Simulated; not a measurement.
# ScV2O8K3, PBE: a self-consistent calculation at fixed positions

Program: an electronic-structure code (development build), plane waves with its own PAW datasets. The cell is disordered. It was generated, and needn't be a real material.

## Input

Lengths are in Å, energies in eV and positions fractional. Keys for the starting density, mixing and convergence are left out.

```yaml
crystal:
  lattice:
    - [6.76214, 0.425873, -0.268064]
    - [-0.944479, 6.354239, 0.216033]
    - [-1.789505, -1.364455, 5.135258]
  atoms:
    - { symbol: Sc, position: [0.284956, 0.5344, 0.02194] }
    - { symbol: V, position: [0.748504, 0.309999, 0.077056] }
    - { symbol: V, position: [0.316064, 0.119345, 0.788709] }
    - { symbol: O, position: [0.470402, 0.520825, 0.462733] }
    - { symbol: O, position: [0.919844, 0.421283, 0.851889] }
    - { symbol: O, position: [0.616861, 0.647777, 0.987827] }
    - { symbol: O, position: [0.457408, 0.766818, 0.733203] }
    - { symbol: O, position: [0.686367, 0.980787, 0.776856] }
    - { symbol: O, position: [0.869761, 0.281554, 0.548896] }
    - { symbol: O, position: [0.561855, 0.244167, 0.652052] }
    - { symbol: O, position: [0.970035, 0.058614, 0.559298] }
    - { symbol: K, position: [0.930248, 0.670163, 0.548875] }
    - { symbol: K, position: [0.569977, 0.972292, 0.285887] }
    - { symbol: K, position: [0.043823, 0.967044, 0.147965] }
kpoints:
  mp_grid: { grid: [3, 3, 4], shift: [0.5, 0.0, 0.5] }
magnetization:
  spin_polarized: false
scf:
  occupations: { method: fermi_dirac }
  lower_state_search: "off"
hamiltonian:
  pseudopotentials: { kind: paw }
  xc: pbe
basis:
  ecutwfc: 420
```

## Result

- Free energy: -17093.2345 eV per cell, -1220.9453 eV per atom (its zero depends on the PAW datasets)
- Energy extrapolated to zero smearing: -17092.9486 eV per cell
- Valence electrons: 112
- k-points at the start of the run: 18
- Spin: not polarised

Electrons near each atom are the smooth valence density's integral over a sphere (radii in Å: Sc 1.40, V 1.40, O 0.95, K 1.40). The spheres may overlap, only waves up to 11 Å⁻¹ are summed, and the values aren't ionic charges.

| Atom | Electrons |
|---|---|
| Sc 1 | 9.43 |
| V 2 | 11.78 |
| V 3 | 11.82 |
| O 4 | 5.32 |
| O 5 | 5.50 |
| O 6 | 5.42 |
| O 7 | 5.29 |
| O 8 | 5.37 |
| O 9 | 5.46 |
| O 10 | 5.37 |
| O 11 | 5.53 |
| K 12 | 7.95 |
| K 13 | 8.03 |
| K 14 | 7.93 |

Long-wave Fourier components of the smooth valence density, as its integral over the cell times exp(-iG·r), in electrons:

| h k l | d, Å | Re | Im |
|---|---|---|---|
| 0 1 0 | 6.261 | 2.82 | -11.3 |
| 1 0 0 | 6.220 | -8.03 | 12.8 |
| 0 0 1 | 5.093 | 7.01 | 16.2 |
| 1 0 -1 | 5.015 | -9.36 | 0.12 |
| 1 -1 0 | 4.812 | -6.48 | 1.87 |
| 0 1 -1 | 4.433 | -13.4 | -4.47 |
| 1 1 0 | 4.098 | 8.29 | -5.11 |
| 1 1 -1 | 4.074 | -2.56 | 9.18 |
| 1 -1 -1 | 3.772 | -8.08 | 4.44 |
| 0 1 1 | 3.598 | -1.90 | 0.67 |
| 1 0 1 | 3.351 | -0.73 | -7.10 |
| 2 0 -1 | 3.285 | -10.9 | -8.05 |
| 1 -1 1 | 3.276 | 0.15 | 0.53 |
| 0 2 0 | 3.130 | 7.71 | -7.17 |

This state isn't known to be the ground state.
